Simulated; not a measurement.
# Sc3OsC4, a composed functional: a self-consistent calculation at fixed positions

Program: an electronic-structure code (development build), plane waves with its own PAW datasets. The cell is strained, with displaced atoms. It was generated, and needn't be a real material.

## Input

Lengths are in Å, energies in eV and positions fractional. Keys for the starting density, mixing and convergence are left out.

```yaml
crystal:
  lattice:
    - [0.027455, 4.468592, -0.010156]
    - [3.299289, 0.020392, 0.002133]
    - [1.659412, 2.258501, -6.121897]
  atoms:
    - { symbol: Sc, position: [0.493806, 0.979801, 0.000904] }
    - { symbol: Sc, position: [0.201829, 0.198255, 0.614186] }
    - { symbol: Sc, position: [0.803358, 0.801096, 0.384294] }
    - { symbol: Os, position: [0.004448, 0.489558, 0.003739] }
    - { symbol: C, position: [0.531097, 0.381343, 0.25572] }
    - { symbol: C, position: [0.195738, 0.371387, 0.260735] }
    - { symbol: C, position: [0.470522, 0.623839, 0.740332] }
    - { symbol: C, position: [0.799872, 0.639949, 0.734611] }
kpoints:
  mp_grid: { grid: [3, 4, 2], shift: [0, 0, 0] }
magnetization:
  spin_polarized: false
scf:
  occupations: { method: fermi_dirac }
hamiltonian:
  pseudopotentials: { kind: paw }
  xc: { exchange: pbesol, correlation: pbesol, exx: { coeff: 0.397 } }
basis:
  ecutwfc: 420
```

## Result

The hybrid ran on the mesh above. Its free energy and density were then corrected to a 4×6×3 mesh, by adding the change that a PBEsol run showed between the two meshes.

- Free energy: -18677.1563 eV per cell, -2334.6445 eV per atom (its zero depends on the PAW datasets)
- Valence electrons: 65
- k-points at the start of the run: 14
- Spin: not polarised

Electrons near each atom are the smooth valence density's integral over a sphere (radii in Å: Sc 1.40, Os 1.40, C 1.06). The spheres may overlap, only waves up to 11 Å⁻¹ are summed, and the values aren't ionic charges.

| Atom | Electrons |
|---|---|
| Sc 1 | 9.99 |
| Sc 2 | 9.87 |
| Sc 3 | 9.92 |
| Os 4 | 15.23 |
| C 5 | 4.13 |
| C 6 | 4.15 |
| C 7 | 4.17 |
| C 8 | 4.13 |

Long-wave Fourier components of the smooth valence density, as its integral over the cell times exp(-iG·r), in electrons:

| h k l | d, Å | Re | Im |
|---|---|---|---|
| 0 0 1 | 6.118 | 8.22 | -0.46 |
| 1 0 1 | 4.203 | 5.70 | -1.11 |
| 1 0 0 | 4.191 | 4.90 | -0.67 |
| 0 1 0 | 3.186 | -5.81 | 0.42 |
| 0 1 1 | 3.184 | -4.61 | 0.53 |
| 0 0 2 | 3.059 | 7.88 | -0.75 |
| 1 0 2 | 3.019 | -4.89 | -0.75 |
| 1 0 -1 | 3.006 | -4.48 | -0.10 |
| 1 1 1 | 2.670 | 1.79 | -1.16 |
| 1 -1 0 | 2.639 | 2.27 | 1.17 |
| 0 1 -1 | 2.567 | -5.41 | -0.17 |
| 0 1 2 | 2.563 | -5.65 | 0.39 |
| 1 1 2 | 2.449 | -19.6 | -0.69 |
| 1 1 0 | 2.446 | -20.7 | -1.00 |

This state isn't known to be the ground state.
